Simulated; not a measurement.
# AuAl, r2SCAN: a self-consistent calculation at fixed positions

Program: an electronic-structure code (development build), plane waves with its own PAW datasets. The cell is a known structure type with other elements put in, at an estimated volume. It was generated, and needn't be a real material.

## Input

Lengths are in Å, energies in eV and positions fractional. Keys for the starting density, mixing and convergence are left out.

```yaml
crystal:
  lattice:
    - [3.116232, 0.0, 0.0]
    - [0.0, 3.116232, 0.0]
    - [0.0, 0.0, 3.116232]
  atoms:
    - { symbol: Au, position: [0.5, 0.5, 0.5] }
    - { symbol: Al, position: [0.0, 0.0, 0.0] }
kpoints:
  mp_grid: { grid: [6, 6, 6], shift: [0.0, 0.0, 0.0] }
magnetization:
  spin_polarized: false
scf:
  occupations: { method: gaussian, width: 0.0179 }
  lower_state_search: "off"
hamiltonian:
  pseudopotentials: { kind: paw }
  xc: r2scan
basis:
  ecutwfc: 500
```

## Result

- Free energy: -13704.3260 eV per cell, -6852.1630 eV per atom (its zero depends on the PAW datasets)
- Energy extrapolated to zero smearing: -13704.3255 eV per cell
- Valence electrons: 22
- k-points at the start of the run: 20
- Spin: not polarised

Electrons near each atom are the smooth valence density's integral over a sphere (radii in Å: Au 1.40, Al 1.40). The spheres may overlap, only waves up to 11 Å⁻¹ are summed, and the values aren't ionic charges.

| Atom | Electrons |
|---|---|
| Au 1 | 18.15 |
| Al 2 | 2.24 |

Long-wave Fourier components of the smooth valence density, as its integral over the cell times exp(-iG·r), in electrons:

| h k l | d, Å | Re | Im |
|---|---|---|---|
| 0 0 1 | 3.116 | -11.6 | 0.00 |
| 0 1 0 | 3.116 | -11.6 | 0.00 |
| 1 0 0 | 3.116 | -11.6 | 0.00 |
| 0 1 1 | 2.204 | 8.08 | 0.00 |
| 0 1 -1 | 2.204 | 8.08 | 0.00 |
| 1 0 1 | 2.204 | 8.08 | 0.00 |
| 1 0 -1 | 2.204 | 8.08 | 0.00 |
| 1 1 0 | 2.204 | 8.08 | 0.00 |
| 1 -1 0 | 2.204 | 8.08 | 0.00 |
| 1 1 1 | 1.799 | -5.92 | 0.00 |
| 1 1 -1 | 1.799 | -5.92 | 0.00 |
| 1 -1 1 | 1.799 | -5.92 | 0.00 |
| 1 -1 -1 | 1.799 | -5.92 | 0.00 |
| 0 0 2 | 1.558 | 4.02 | 0.00 |

This state isn't known to be the ground state.
